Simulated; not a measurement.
# Zn2Cr4S8, a composed functional: a self-consistent calculation at fixed positions

Program: an electronic-structure code (development build), plane waves with its own PAW datasets. The cell is a crystal's, with a point defect. It was generated, and needn't be a real material.

## Input

Lengths are in Å, energies in eV and positions fractional. Keys for the starting density, mixing and convergence are left out.

```yaml
crystal:
  lattice:
    - [0.045606, 5.124861, 4.931831]
    - [5.034971, 0.176166, 4.801271]
    - [5.169, 5.12833, 0.042136]
  atoms:
    - { symbol: Zn, position: [0.979333, 0.006709, 0.024404] }
    - { symbol: Zn, position: [0.24546, 0.260333, 0.267074] }
    - { symbol: Cr, position: [0.631859, 0.648388, 0.610771], spin: 3.0 }
    - { symbol: S, position: [0.133798, 0.601387, 0.648924] }
    - { symbol: Cr, position: [0.631646, 0.622394, 0.110559], spin: 3.0 }
    - { symbol: Cr, position: [0.643535, 0.120323, 0.62124], spin: -3.0 }
    - { symbol: S, position: [0.369611, 0.387742, 0.389424] }
    - { symbol: S, position: [0.38253, 0.900823, 0.83878] }
    - { symbol: S, position: [0.389845, 0.372697, 0.825751] }
    - { symbol: Cr, position: [0.837255, 0.434563, 0.874497], spin: -3.0 }
    - { symbol: S, position: [0.883476, 0.359704, 0.388135] }
    - { symbol: S, position: [0.874257, 0.852481, 0.846148] }
    - { symbol: S, position: [0.403823, 0.822468, 0.380802] }
    - { symbol: S, position: [0.887646, 0.893089, 0.389178] }
kpoints:
  mp_grid: { grid: [3, 3, 3], shift: [0.5, 0.0, 0.0] }
magnetization:
  spin_polarized: true
scf:
  occupations: { method: methfessel_paxton, width: 0.1756 }
hamiltonian:
  pseudopotentials: { kind: paw }
  xc: { exchange: { rpbe: 0.19, pbe: 0.81 }, correlation: vwn5 }
basis:
  ecutwfc: 420
```

## Result

- Free energy: -27681.8529 eV per cell, -1977.2752 eV per atom (its zero depends on the PAW datasets)
- Energy extrapolated to zero smearing: -27681.8525 eV per cell
- Valence electrons: 128
- k-points at the start of the run: 14
- Spin: collinear
- Total spin moment of the cell: about -0.2 μB

Electrons near each atom are the smooth valence density's integral over a sphere (radii in Å: Zn 1.40, Cr 1.40, S 1.32). The spheres may overlap, only waves up to 11 Å⁻¹ are summed, and the values aren't ionic charges. The spin moments are the program's own, from other spheres that don't overlap.

| Atom | Electrons | Spin moment, μB |
|---|---|---|
| Zn 1 | 11.52 | -0.01 |
| Zn 2 | 11.60 | 0.00 |
| Cr 3 | 13.37 | 2.53 |
| S 4 | 5.55 | 0.02 |
| Cr 5 | 13.57 | 2.20 |
| Cr 6 | 13.64 | -2.31 |
| S 7 | 5.49 | -0.01 |
| S 8 | 5.46 | -0.05 |
| S 9 | 5.49 | -0.02 |
| Cr 10 | 13.62 | -2.30 |
| S 11 | 5.58 | -0.03 |
| S 12 | 5.53 | 0.00 |
| S 13 | 5.47 | -0.06 |
| S 14 | 5.55 | -0.03 |

Long-wave Fourier components of the smooth valence density, as its integral over the cell times exp(-iG·r), in electrons:

| h k l | d, Å | Re | Im |
|---|---|---|---|
| 1 1 1 | 5.854 | 1.59 | -13.0 |
| 1 0 0 | 5.790 | -7.78 | 22.8 |
| 0 0 1 | 5.786 | -0.75 | 8.52 |
| 0 1 0 | 5.587 | -9.63 | 0.47 |
| 0 1 1 | 5.076 | -6.19 | 0.82 |
| 1 0 1 | 5.034 | -2.29 | 0.21 |
| 1 1 0 | 4.843 | -2.89 | -13.6 |
| 1 1 2 | 3.640 | 18.9 | -9.06 |
| 2 1 1 | 3.553 | 32.2 | -0.47 |
| 1 0 -1 | 3.537 | 31.8 | 5.92 |
| 1 -1 0 | 3.512 | 20.3 | 0.51 |
| 1 2 1 | 3.471 | 5.61 | 3.29 |
| 0 1 -1 | 3.430 | 4.15 | 3.54 |
| 2 1 2 | 3.082 | 20.8 | -11.0 |

This state isn't known to be the ground state.
